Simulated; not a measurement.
# Ho2Ag2, PBE: a self-consistent calculation at fixed positions

Program: an electronic-structure code (development build), plane waves with its own PAW datasets. The cell matches entry 1509378 of the Crystallography Open Database, at 0.994 times its volume per atom.

## Input

Lengths are in Å, energies in eV and positions fractional. Keys for the starting density, mixing and convergence are left out.

```yaml
crystal:
  lattice:
    - [3.58467463, 0.0, 0.0]
    - [0.0, 3.58467463, 0.0]
    - [0.0, 0.0, 7.16934925]
  atoms:
    - { symbol: Ho, position: [0.5, 0.5, 0.25], spin: 4.0 }
    - { symbol: Ho, position: [0.5, 0.5, 0.75], spin: 4.0 }
    - { symbol: Ag, position: [0.0, 0.0, 0.0] }
    - { symbol: Ag, position: [0.0, 0.0, 0.5] }
kpoints:
  mp_grid: { grid: [5, 5, 3], shift: [0.0, 0.0, 0.5] }
magnetization:
  spin_polarized: true
scf:
  occupations: { method: methfessel_paxton, width: 0.1135 }
hamiltonian:
  pseudopotentials: { kind: paw }
  xc: pbe
basis:
  ecutwfc: 420
```

## Result

- Free energy: -37821.0113 eV per cell, -9455.2528 eV per atom (its zero depends on the PAW datasets)
- Energy extrapolated to zero smearing: -37821.0086 eV per cell
- Valence electrons: 80
- k-points at the start of the run: 38 (the crystal's symmetry wasn't imposed)
- Spin: collinear
- Total spin moment of the cell: about 7.4 μB

Electrons near each atom are the smooth valence density's integral over a sphere (radii in Å: Ho 1.40, Ag 1.40). The spheres may overlap, only waves up to 11 Å⁻¹ are summed, and the values aren't ionic charges. The spin moments are the program's own, from other spheres that don't overlap.

| Atom | Electrons | Spin moment, μB |
|---|---|---|
| Ho 1 | 18.88 | 3.58 |
| Ho 2 | 18.87 | 3.59 |
| Ag 3 | 18.17 | 0.02 |
| Ag 4 | 18.17 | 0.02 |

Long-wave Fourier components of the smooth valence density, as its integral over the cell times exp(-iG·r), in electrons:

| h k l | d, Å | Re | Im |
|---|---|---|---|
| 0 1 0 | 3.585 | -1.75 | 0.00 |
| 1 0 0 | 3.585 | -1.75 | 0.00 |
| 0 0 2 | 3.585 | -1.74 | 0.00 |
| 1 1 0 | 2.535 | 45.6 | 0.00 |
| 1 -1 0 | 2.535 | 45.6 | 0.00 |
| 0 1 2 | 2.535 | 45.6 | 0.00 |
| 0 1 -2 | 2.535 | 45.6 | 0.00 |
| 1 0 2 | 2.535 | 45.6 | 0.00 |
| 1 0 -2 | 2.535 | 45.6 | 0.00 |
| 1 1 2 | 2.070 | -2.37 | 0.00 |
| 1 1 -2 | 2.070 | -2.36 | 0.00 |
| 1 -1 2 | 2.070 | -2.37 | 0.00 |
| 1 -1 -2 | 2.070 | -2.37 | 0.00 |
| 0 2 0 | 1.792 | 30.3 | 0.00 |

This state isn't known to be the ground state. An open f shell has many self-consistent states, and a run often ends in a higher one.
